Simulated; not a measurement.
# N8Be4Si4, PBE: a self-consistent calculation at fixed positions

Program: an electronic-structure code (development build), plane waves with its own PAW datasets. The cell is strained, with displaced atoms. It was generated, and needn't be a real material.

## Input

Lengths are in Å, energies in eV and positions fractional. Keys for the starting density, mixing and convergence are left out.

```yaml
crystal:
  lattice:
    - [4.906495, 0.001895, 0.013366]
    - [0.002189, 5.663278, -0.000214]
    - [0.012552, -0.000174, 4.651428]
  atoms:
    - { symbol: "N", position: [0.037188, 0.129901, 0.371569] }
    - { symbol: "N", position: [0.944693, 0.82809, 0.889854] }
    - { symbol: "N", position: [0.42255, 0.638374, 0.834141] }
    - { symbol: "N", position: [0.61293, 0.323022, 0.36591] }
    - { symbol: Be, position: [0.080602, 0.648285, 0.010951] }
    - { symbol: Be, position: [0.933937, 0.389529, 0.510707] }
    - { symbol: Be, position: [0.416143, 0.144057, 0.508923] }
    - { symbol: Be, position: [0.617255, 0.883051, 0.976905] }
    - { symbol: "N", position: [0.086052, 0.581884, 0.379973] }
    - { symbol: "N", position: [0.940724, 0.379829, 0.863669] }
    - { symbol: "N", position: [0.435288, 0.120412, 0.812194] }
    - { symbol: "N", position: [0.648266, 0.879424, 0.310276] }
    - { symbol: Si, position: [0.07236, 0.12119, 0.011643] }
    - { symbol: Si, position: [0.901093, 0.880683, 0.491406] }
    - { symbol: Si, position: [0.40015, 0.601857, 0.521021] }
    - { symbol: Si, position: [0.601687, 0.367867, 0.006935] }
kpoints:
  mp_grid: { grid: [4, 3, 4], shift: [0.5, 0.5, 0.5] }
magnetization:
  spin_polarized: false
scf:
  occupations: { method: fermi_dirac }
  lower_state_search: "off"
hamiltonian:
  pseudopotentials: { kind: paw }
  xc: pbe
basis:
  ecutwfc: 420
```

## Result

- Free energy: -5994.2828 eV per cell, -374.6427 eV per atom (its zero depends on the PAW datasets)
- Energy extrapolated to zero smearing: -5994.2828 eV per cell
- Valence electrons: 64
- k-points at the start of the run: 24
- Spin: not polarised

Electrons near each atom are the smooth valence density's integral over a sphere (radii in Å: N 1.02, Be 1.31, Si 1.40). The spheres may overlap, only waves up to 11 Å⁻¹ are summed, and the values aren't ionic charges.

| Atom | Electrons |
|---|---|
| N 1 | 5.39 |
| N 2 | 5.37 |
| N 3 | 5.38 |
| N 4 | 5.27 |
| Be 5 | 4.51 |
| Be 6 | 4.78 |
| Be 7 | 4.34 |
| Be 8 | 3.98 |
| N 9 | 5.35 |
| N 10 | 5.29 |
| N 11 | 5.23 |
| N 12 | 5.34 |
| Si 13 | 5.16 |
| Si 14 | 6.05 |
| Si 15 | 5.72 |
| Si 16 | 5.09 |

Long-wave Fourier components of the smooth valence density, as the integral over the cell of the density times exp(-iG·r), in electrons:

| h k l | d, Å | Re | Im |
|---|---|---|---|
| 0 1 0 | 5.663 | -0.44 | -1.08 |
| 1 0 0 | 4.906 | 2.87 | 2.95 |
| 0 0 1 | 4.651 | -0.70 | 0.55 |
| 1 1 0 | 3.710 | 0.28 | 3.32 |
| 1 -1 0 | 3.707 | -0.85 | 1.63 |
| 0 1 -1 | 3.595 | 1.80 | 3.45 |
| 0 1 1 | 3.594 | -0.76 | 0.04 |
| 1 0 1 | 3.385 | 4.02 | -2.13 |
| 1 0 -1 | 3.366 | -3.87 | 2.33 |
| 1 1 1 | 2.906 | 1.00 | -1.88 |
| 1 -1 1 | 2.905 | 2.96 | -2.58 |
| 1 1 -1 | 2.895 | -2.47 | -1.28 |
| 1 -1 -1 | 2.893 | -1.98 | -0.53 |
| 0 2 0 | 2.832 | -2.27 | -0.65 |

This state isn't known to be the ground state.
